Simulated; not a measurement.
# P2Cu3K3, PBE: a self-consistent calculation at fixed positions

Program: an electronic-structure code (development build), plane waves with its own PAW datasets. The cell matches entry 7221376 of the Crystallography Open Database, at 1.016 times its volume per atom.

## Input

Lengths are in Å, energies in eV and positions fractional. Keys for the starting density, mixing and convergence are left out.

```yaml
crystal:
  lattice:
    - [2.874753, 4.979212, 0.0]
    - [-2.874753, 4.979212, 0.0]
    - [0.0, -3.319475, 6.677598]
  atoms:
    - { symbol: P, position: [0.7434, 0.7434, 0.2302] }
    - { symbol: P, position: [0.2566, 0.2566, 0.7698] }
    - { symbol: Cu, position: [0.5, 0.5, 0.0] }
    - { symbol: Cu, position: [0.0, 0.5, 0.0] }
    - { symbol: Cu, position: [0.5, 0.0, 0.0] }
    - { symbol: K, position: [0.5, 0.5, 0.5] }
    - { symbol: K, position: [0.0925, 0.0925, 0.2775] }
    - { symbol: K, position: [0.9075, 0.9075, 0.7225] }
kpoints:
  mp_grid: { grid: [4, 4, 3], shift: [0.5, 0.5, 0.0] }
magnetization:
  spin_polarized: false
scf:
  occupations: { method: fermi_dirac, width: 0.0448 }
  lower_state_search: "off"
hamiltonian:
  pseudopotentials: { kind: paw }
  xc: pbe
basis:
  ecutwfc: 420
```

## Result

- Free energy: -26003.0101 eV per cell, -3250.3763 eV per atom (its zero depends on the PAW datasets)
- Energy extrapolated to zero smearing: -26003.0101 eV per cell
- Valence electrons: 94
- k-points at the start of the run: 16
- Spin: not polarised

Electrons near each atom are the smooth valence density's integral over a sphere (radii in Å: P 1.39, Cu 1.40, K 1.40). The spheres may overlap, only waves up to 11 Å⁻¹ are summed, and the values aren't ionic charges.

| Atom | Electrons |
|---|---|
| P 1 | 4.64 |
| P 2 | 4.64 |
| Cu 3 | 18.54 |
| Cu 4 | 18.54 |
| Cu 5 | 18.54 |
| K 6 | 7.81 |
| K 7 | 7.86 |
| K 8 | 7.86 |

Long-wave Fourier components of the smooth valence density, as its integral over the cell times exp(-iG·r), in electrons:

| h k l | d, Å | Re | Im |
|---|---|---|---|
| 0 0 1 | 6.678 | 44.4 | 0.00 |
| 1 1 -1 | 4.832 | -12.6 | 0.00 |
| 0 1 0 | 4.832 | -12.6 | 0.00 |
| 1 0 0 | 4.832 | -12.6 | 0.00 |
| 0 1 -1 | 4.459 | -11.5 | 0.00 |
| 1 0 -1 | 4.459 | -11.5 | 0.00 |
| 1 1 0 | 4.459 | -11.5 | 0.00 |
| 0 1 1 | 3.531 | -12.8 | 0.00 |
| 1 0 1 | 3.531 | -12.8 | 0.00 |
| 1 1 -2 | 3.531 | -12.8 | 0.00 |
| 0 0 2 | 3.339 | 36.2 | 0.00 |
| 0 1 -2 | 3.122 | -30.9 | 0.00 |
| 1 0 -2 | 3.122 | -30.9 | 0.00 |
| 1 1 1 | 3.122 | -30.9 | 0.00 |

This state isn't known to be the ground state.
